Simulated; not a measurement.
# Br6HfF4, a composed functional: a self-consistent calculation at fixed positions

Program: an electronic-structure code (development build), plane waves with its own PAW datasets. The cell is a known structure type with other elements put in, at an estimated volume. It was generated, and needn't be a real material.

## Input

Lengths are in Å, energies in eV and positions fractional. Keys for the starting density, mixing and convergence are left out.

```yaml
crystal:
  lattice:
    - [6.394455, 0.0, 0.0]
    - [0.591147, 6.421096, 0.0]
    - [1.835499, 1.89817, 6.951715]
  atoms:
    - { symbol: Br, position: [0.1227, 0.6477, 0.1084] }
    - { symbol: Br, position: [0.8773, 0.3523, 0.8916] }
    - { symbol: Hf, position: [0.0, 0.0, 0.0] }
    - { symbol: Br, position: [0.2157, 0.0229, 0.6954] }
    - { symbol: Br, position: [0.7843, 0.9771, 0.3046] }
    - { symbol: Br, position: [0.27, 0.127, 0.0884] }
    - { symbol: Br, position: [0.73, 0.873, 0.9116] }
    - { symbol: F, position: [0.50408, 0.4202, 0.28775] }
    - { symbol: F, position: [0.49592, 0.5798, 0.71225] }
    - { symbol: F, position: [0.27738, 0.68076, 0.45809] }
    - { symbol: F, position: [0.72262, 0.31924, 0.54191] }
kpoints:
  mp_grid: { grid: [3, 3, 3], shift: [0.5, 0.0, 0.0] }
magnetization:
  spin_polarized: false
scf:
  occupations: { method: fermi_dirac }
  lower_state_search: "off"
hamiltonian:
  pseudopotentials: { kind: paw }
  xc: { exchange: r2scan, correlation: pbe }
basis:
  ecutwfc: 500
```

## Result

- Free energy: -35711.6646 eV per cell, -3246.5150 eV per atom (its zero depends on the PAW datasets)
- Energy extrapolated to zero smearing: -35711.2816 eV per cell
- Valence electrons: 96
- k-points at the start of the run: 14
- Spin: not polarised

Electrons near each atom are the smooth valence density's integral over a sphere (radii in Å: Br 1.40, Hf 1.40, F 0.96). The spheres may overlap, only waves up to 11 Å⁻¹ are summed, and the values aren't ionic charges.

| Atom | Electrons |
|---|---|
| Br 1 | 6.08 |
| Br 2 | 6.08 |
| Hf 3 | 25.09 |
| Br 4 | 6.10 |
| Br 5 | 6.10 |
| Br 6 | 6.18 |
| Br 7 | 6.18 |
| F 8 | 6.43 |
| F 9 | 6.43 |
| F 10 | 6.42 |
| F 11 | 6.42 |

Long-wave Fourier components of the smooth valence density, as its integral over the cell times exp(-iG·r), in electrons:

| h k l | d, Å | Re | Im |
|---|---|---|---|
| 0 0 1 | 6.952 | 22.4 | 0.00 |
| 1 0 0 | 6.195 | 16.5 | 0.00 |
| 0 1 0 | 6.194 | 17.9 | 0.00 |
| 0 1 1 | 5.382 | 28.1 | 0.00 |
| 1 0 1 | 5.270 | 28.1 | 0.00 |
| 1 1 1 | 4.540 | 19.3 | 0.00 |
| 1 1 0 | 4.436 | 39.1 | 0.00 |
| 1 -1 0 | 4.326 | 21.5 | 0.00 |
| 1 0 -1 | 4.170 | 32.1 | 0.00 |
| 0 1 -1 | 4.117 | 27.1 | 0.00 |
| 1 -1 -1 | 3.710 | 25.3 | 0.00 |
| 1 -1 1 | 3.637 | 22.5 | 0.00 |
| 0 0 2 | 3.476 | 17.9 | 0.00 |
| 0 1 2 | 3.443 | 17.2 | 0.00 |

This state isn't known to be the ground state.
